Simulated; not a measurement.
# Mg2Ti4O10, PBE +U: a self-consistent calculation at fixed positions

Program: an electronic-structure code (development build), plane waves with its own PAW datasets. The cell matches entry 2002319 of the Crystallography Open Database, at 1.021 times its volume per atom.

## Input

Lengths are in Å, energies in eV and positions fractional. Keys for the starting density, mixing and convergence are left out.

```yaml
crystal:
  lattice:
    - [1.88548108, 4.89771962, 0.0]
    - [1.88548108, -4.89771962, 0.0]
    - [0.0, 0.0, -10.05925556]
  atoms:
    - { symbol: Mg, position: [0.1943, 0.8057, 0.75] }
    - { symbol: Mg, position: [0.8057, 0.1943, 0.25] }
    - { symbol: Ti, position: [0.1341, 0.8659, 0.4343] }
    - { symbol: Ti, position: [0.8659, 0.1341, 0.9343] }
    - { symbol: Ti, position: [0.8659, 0.1341, 0.5657] }
    - { symbol: Ti, position: [0.1341, 0.8659, 0.0657] }
    - { symbol: O, position: [0.7775, 0.2225, 0.75] }
    - { symbol: O, position: [0.2225, 0.7775, 0.25] }
    - { symbol: O, position: [0.0458, 0.9542, 0.886] }
    - { symbol: O, position: [0.9542, 0.0458, 0.386] }
    - { symbol: O, position: [0.9542, 0.0458, 0.114] }
    - { symbol: O, position: [0.0458, 0.9542, 0.614] }
    - { symbol: O, position: [0.313, 0.687, 0.9362] }
    - { symbol: O, position: [0.687, 0.313, 0.4362] }
    - { symbol: O, position: [0.687, 0.313, 0.0638] }
    - { symbol: O, position: [0.313, 0.687, 0.5638] }
kpoints:
  mp_grid: { grid: [5, 5, 2], shift: [0.0, 0.0, 0.0] }
magnetization:
  spin_polarized: true
scf:
  occupations: { method: fermi_dirac, width: 0.0797 }
hamiltonian:
  pseudopotentials: { kind: paw }
  xc: pbe
  hubbard:
    projectors: all-electron-ortho-atomic
    sites: [{ species: Ti, l: d, u: 2.03, j: 0.75 }]
basis:
  ecutwfc: 420
```

## Result

- Free energy: -19539.4738 eV per cell, -1221.2171 eV per atom (its zero depends on the PAW datasets)
- Energy extrapolated to zero smearing: -19539.4738 eV per cell
- Valence electrons: 128
- k-points at the start of the run: 18
- Spin: collinear, with every site's spin moment under 0.01 μB

Electrons near each atom are the smooth valence density's integral over a sphere (radii in Å: Mg 1.40, Ti 1.40, O 0.95). The spheres may overlap, only waves up to 11 Å⁻¹ are summed, and the values aren't ionic charges.

| Atom | Electrons |
|---|---|
| Mg 1 | 9.72 |
| Mg 2 | 9.72 |
| Ti 3 | 11.84 |
| Ti 4 | 11.84 |
| Ti 5 | 11.84 |
| Ti 6 | 11.84 |
| O 7 | 5.75 |
| O 8 | 5.75 |
| O 9 | 5.76 |
| O 10 | 5.76 |
| O 11 | 5.76 |
| O 12 | 5.76 |
| O 13 | 5.77 |
| O 14 | 5.77 |
| O 15 | 5.77 |
| O 16 | 5.77 |

Long-wave Fourier components of the smooth valence density, as its integral over the cell times exp(-iG·r), in electrons:

| h k l | d, Å | Re | Im |
|---|---|---|---|
| 0 0 2 | 5.030 | 16.2 | 0.00 |
| 1 -1 0 | 4.898 | -24.4 | 0.00 |
| 1 -1 1 | 4.404 | -5.72 | 0.00 |
| 1 -1 -1 | 4.404 | 5.72 | 0.00 |
| 0 1 0 | 3.519 | 39.4 | 0.00 |
| 1 0 0 | 3.519 | 39.4 | 0.00 |
| 1 -1 2 | 3.509 | 11.1 | 0.00 |
| 1 -1 -2 | 3.509 | 11.1 | 0.00 |
| 0 1 1 | 3.322 | -5.71 | 0.00 |
| 0 1 -1 | 3.322 | 5.71 | 0.00 |
| 1 0 1 | 3.322 | 5.71 | 0.00 |
| 1 0 -1 | 3.322 | -5.71 | 0.00 |
| 0 1 2 | 2.884 | 3.77 | 0.00 |
| 0 1 -2 | 2.884 | 3.77 | 0.00 |

This state isn't known to be the ground state.
